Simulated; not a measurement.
# Cs2MoBr6Ce, r2SCAN: a self-consistent calculation at fixed positions

Program: an electronic-structure code (development build), plane waves with its own PAW datasets. The cell is a known structure type with other elements put in, at an estimated volume. It was generated, and needn't be a real material.

## Input

Lengths are in Å, energies in eV and positions fractional. Keys for the starting density, mixing and convergence are left out.

```yaml
crystal:
  lattice:
    - [0.0, 5.379586, 5.379586]
    - [5.379586, 0.0, 5.379586]
    - [5.379586, 5.379586, 0.0]
  atoms:
    - { symbol: Cs, position: [0.75, 0.75, 0.75] }
    - { symbol: Cs, position: [0.25, 0.25, 0.25] }
    - { symbol: Mo, position: [0.5, 0.5, 0.5] }
    - { symbol: Br, position: [0.26496, 0.73504, 0.73504] }
    - { symbol: Br, position: [0.73504, 0.26496, 0.73504] }
    - { symbol: Br, position: [0.73504, 0.26496, 0.26496] }
    - { symbol: Br, position: [0.26496, 0.73504, 0.26496] }
    - { symbol: Br, position: [0.73504, 0.73504, 0.26496] }
    - { symbol: Br, position: [0.26496, 0.26496, 0.73504] }
    - { symbol: Ce, position: [0.0, 0.0, 0.0] }
kpoints:
  mp_grid: { grid: [3, 3, 3], shift: [0.0, 0.0, 0.0] }
magnetization:
  spin_polarized: false
scf:
  occupations: { method: methfessel_paxton, width: 0.1855 }
  lower_state_search: standard
hamiltonian:
  pseudopotentials: { kind: paw }
  xc: r2scan
basis:
  ecutwfc: 500
```

## Result

- Free energy: -39699.8906 eV per cell, -3969.9891 eV per atom (its zero depends on the PAW datasets)
- Energy extrapolated to zero smearing: -39699.9083 eV per cell
- Valence electrons: 86
- k-points at the start of the run: 4
- Spin: not polarised

Electrons near each atom are the smooth valence density's integral over a sphere (radii in Å: Cs 1.40, Mo 1.40, Br 1.40, Ce 1.40). The spheres may overlap, only waves up to 11 Å⁻¹ are summed, and the values aren't ionic charges.

| Atom | Electrons |
|---|---|
| Cs 1 | 6.68 |
| Cs 2 | 6.68 |
| Mo 3 | 12.81 |
| Br 4 | 6.23 |
| Br 5 | 6.23 |
| Br 6 | 6.23 |
| Br 7 | 6.23 |
| Br 8 | 6.23 |
| Br 9 | 6.23 |
| Ce 10 | 9.35 |

Long-wave Fourier components of the smooth valence density, as its integral over the cell times exp(-iG·r), in electrons:

| h k l | d, Å | Re | Im |
|---|---|---|---|
| 0 0 1 | 6.212 | -6.02 | 0.00 |
| 0 1 0 | 6.212 | -6.02 | 0.00 |
| 1 0 0 | 6.212 | -6.02 | 0.00 |
| 1 1 1 | 6.212 | -6.02 | 0.00 |
| 0 1 1 | 5.380 | 18.6 | 0.00 |
| 1 0 1 | 5.380 | 18.6 | 0.00 |
| 1 1 0 | 5.380 | 18.6 | 0.00 |
| 0 1 -1 | 3.804 | 16.6 | 0.00 |
| 1 0 -1 | 3.804 | 16.6 | 0.00 |
| 1 1 2 | 3.804 | 16.6 | 0.00 |
| 1 2 1 | 3.804 | 16.6 | 0.00 |
| 1 -1 0 | 3.804 | 16.6 | 0.00 |
| 2 1 1 | 3.804 | 16.6 | 0.00 |
| 0 1 2 | 3.244 | -2.63 | 0.00 |

This state isn't known to be the ground state.
